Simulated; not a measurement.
# W, HSE06: a self-consistent calculation at fixed positions

Program: an electronic-structure code (development build), plane waves with its own PAW datasets. The cell matches entry 9006493 of the Crystallography Open Database, at 0.976 times its volume per atom.

## Input

Lengths are in Å, energies in eV and positions fractional. Keys for the starting density, mixing and convergence are left out.

```yaml
crystal:
  lattice:
    - [-1.57894268, 1.57894268, 1.57894268]
    - [1.57894268, -1.57894268, 1.57894268]
    - [1.57894268, 1.57894268, -1.57894268]
  atoms:
    - { symbol: W, position: [0.0, 0.0, 0.0], spin: 1.0 }
kpoints:
  mp_grid: { grid: [5, 5, 5], shift: [0, 0, 0] }
magnetization:
  spin_polarized: true
scf:
  occupations: { method: fermi_dirac }
hamiltonian:
  pseudopotentials: { kind: paw }
  xc: hse06
basis:
  ecutwfc: 420
```

## Result

The hybrid ran on the mesh above. Its free energy and density were then corrected to a 8×8×8 mesh, by adding the change that a PBE run showed between the two meshes.

- Free energy: -10385.7623 eV per cell, -10385.7623 eV per atom (its zero depends on the PAW datasets)
- Valence electrons: 14
- k-points at the start of the run: 10
- Spin: collinear, with every site's spin moment under 0.01 μB

Electrons near each atom are the smooth valence density's integral over a sphere (radii in Å: W 1.40). The spheres may overlap, only waves up to 11 Å⁻¹ are summed, and the values aren't ionic charges.

| Atom | Electrons |
|---|---|
| W 1 | 12.68 |

Long-wave Fourier components of the smooth valence density, as its integral over the cell times exp(-iG·r), in electrons:

| h k l | d, Å | Re | Im |
|---|---|---|---|
| 0 0 1 | 2.233 | 4.73 | 0.00 |
| 0 1 0 | 2.233 | 4.73 | 0.00 |
| 0 1 -1 | 2.233 | 4.73 | 0.00 |
| 1 0 0 | 2.233 | 4.73 | 0.00 |
| 1 0 -1 | 2.233 | 4.73 | 0.00 |
| 1 -1 0 | 2.233 | 4.73 | 0.00 |
| 1 1 -1 | 1.579 | 2.09 | 0.00 |
| 1 -1 1 | 1.579 | 2.09 | 0.00 |
| 1 -1 -1 | 1.579 | 2.09 | 0.00 |
| 0 1 1 | 1.289 | 0.99 | 0.00 |
| 0 1 -2 | 1.289 | 0.99 | 0.00 |
| 0 2 -1 | 1.289 | 0.99 | 0.00 |
| 1 0 1 | 1.289 | 0.99 | 0.00 |
| 1 0 -2 | 1.289 | 0.99 | 0.00 |

This state isn't known to be the ground state.
